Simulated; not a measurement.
# CdMgC2O6, BLYP: a self-consistent calculation at fixed positions

Program: an electronic-structure code (development build), plane waves with its own PAW datasets. The cell matches entry 9000106 of the Crystallography Open Database, at 1.044 times its volume per atom.

## Input

Lengths are in Å, energies in eV and positions fractional. Keys for the starting density, mixing and convergence are left out.

```yaml
crystal:
  lattice:
    - [2.422891, 4.196566, 0.0]
    - [-2.422891, 4.196566, 0.0]
    - [0.0, -2.797711, 5.288739]
  atoms:
    - { symbol: Cd, position: [0.0, 0.0, 0.0] }
    - { symbol: Mg, position: [0.5, 0.5, 0.5] }
    - { symbol: C, position: [0.2435, 0.2435, 0.7305] }
    - { symbol: C, position: [0.7565, 0.7565, 0.2695] }
    - { symbol: O, position: [0.7618, 0.7662, 0.8367] }
    - { symbol: O, position: [0.3087, 0.7618, 0.8367] }
    - { symbol: O, position: [0.7662, 0.3087, 0.8367] }
    - { symbol: O, position: [0.2382, 0.2338, 0.1633] }
    - { symbol: O, position: [0.6913, 0.2382, 0.1633] }
    - { symbol: O, position: [0.2338, 0.6913, 0.1633] }
kpoints:
  mp_grid: { grid: [5, 5, 4], shift: [0.5, 0.5, 0.0] }
magnetization:
  spin_polarized: false
scf:
  occupations: { method: cold, width: 0.0713 }
  lower_state_search: "off"
hamiltonian:
  pseudopotentials: { kind: paw }
  xc: blyp
basis:
  ecutwfc: 420
```

## Result

- Free energy: -14080.5323 eV per cell, -1408.0532 eV per atom (its zero depends on the PAW datasets)
- Energy extrapolated to zero smearing: -14080.5325 eV per cell
- Valence electrons: 74
- k-points at the start of the run: 51
- Spin: not polarised

Electrons near each atom are the smooth valence density's integral over a sphere (radii in Å: Cd 1.40, Mg 1.40, C 1.06, O 0.95). The spheres may overlap, only waves up to 11 Å⁻¹ are summed, and the values aren't ionic charges.

| Atom | Electrons |
|---|---|
| Cd 1 | 22.31 |
| Mg 2 | 9.07 |
| C 3 | 2.81 |
| C 4 | 2.81 |
| O 5 | 5.65 |
| O 6 | 5.65 |
| O 7 | 5.65 |
| O 8 | 5.65 |
| O 9 | 5.65 |
| O 10 | 5.65 |

Long-wave Fourier components of the smooth valence density, as its integral over the cell times exp(-iG·r), in electrons:

| h k l | d, Å | Re | Im |
|---|---|---|---|
| 0 0 1 | 5.289 | 24.8 | 0.00 |
| 0 1 0 | 4.057 | 5.95 | 0.00 |
| 1 0 0 | 4.057 | 5.95 | 0.00 |
| 1 1 -1 | 4.057 | 5.95 | 0.00 |
| 1 0 -1 | 3.709 | 25.5 | 0.00 |
| 0 1 -1 | 3.709 | 25.5 | 0.00 |
| 1 1 0 | 3.709 | 25.5 | 0.00 |
| 0 1 1 | 2.883 | 14.8 | 0.00 |
| 1 0 1 | 2.883 | 14.8 | 0.00 |
| 1 1 -2 | 2.883 | 14.8 | 0.00 |
| 0 0 2 | 2.644 | 3.99 | 0.00 |
| 0 1 -2 | 2.531 | 13.7 | 0.00 |
| 1 0 -2 | 2.531 | 13.7 | 0.00 |
| 1 1 1 | 2.531 | 13.7 | 0.00 |

This state isn't known to be the ground state.
